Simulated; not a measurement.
# ZnAu, PBE with spin-orbit coupling: a self-consistent calculation at fixed positions

Program: an electronic-structure code (development build), plane waves with its own PAW datasets. The cell is a known structure type with other elements put in, at an estimated volume. It was generated, and needn't be a real material.

## Input

Lengths are in Å, energies in eV and positions fractional. Keys for the starting density, mixing and convergence are left out.

```yaml
crystal:
  lattice:
    - [2.854679, 0.0, 0.0]
    - [0.0, 2.854679, 0.0]
    - [0.0, 0.0, 3.423615]
  atoms:
    - { symbol: Zn, position: [0.0, 0.0, 0.0] }
    - { symbol: Au, position: [0.5, 0.5, 0.5] }
kpoints:
  mp_grid: { grid: [6, 6, 5], shift: [0.5, 0.5, 0.5] }
magnetization:
  noncollinear: true
  spin_orbit: true
scf:
  occupations: { method: cold, width: 0.2537 }
hamiltonian:
  pseudopotentials: { kind: paw_fr }
  xc: pbe
basis:
  ecutwfc: 420
```

## Result

- Free energy: -16505.9888 eV per cell, -8252.9944 eV per atom (its zero depends on the PAW datasets)
- Energy extrapolated to zero smearing: -16505.9901 eV per cell
- Valence electrons: 31
- k-points at the start of the run: 18
- Spin: spinor wavefunctions, with every site's spin moment under 0.01 μB

Electrons near each atom are the smooth valence density's integral over a sphere (radii in Å: Zn 1.40, Au 1.40). The spheres may overlap, only waves up to 11 Å⁻¹ are summed, and the values aren't ionic charges.

| Atom | Electrons |
|---|---|
| Zn 1 | 11.57 |
| Au 2 | 18.16 |

Long-wave Fourier components of the smooth valence density, as its integral over the cell times exp(-iG·r), in electrons:

| h k l | d, Å | Re | Im |
|---|---|---|---|
| 0 0 1 | 3.424 | -3.97 | 0.00 |
| 0 1 0 | 2.855 | -2.98 | 0.00 |
| 1 0 0 | 2.855 | -2.98 | 0.00 |
| 0 1 1 | 2.192 | 14.9 | 0.00 |
| 0 1 -1 | 2.192 | 14.9 | 0.00 |
| 1 0 1 | 2.192 | 14.9 | 0.00 |
| 1 0 -1 | 2.192 | 14.9 | 0.00 |
| 1 1 0 | 2.019 | 13.5 | 0.00 |
| 1 -1 0 | 2.019 | 13.5 | 0.00 |
| 1 1 1 | 1.739 | 0.26 | 0.00 |
| 1 1 -1 | 1.739 | 0.26 | 0.00 |
| 1 -1 1 | 1.739 | 0.26 | 0.00 |
| 1 -1 -1 | 1.739 | 0.26 | 0.00 |
| 0 0 2 | 1.712 | 10.7 | 0.00 |

This state isn't known to be the ground state.
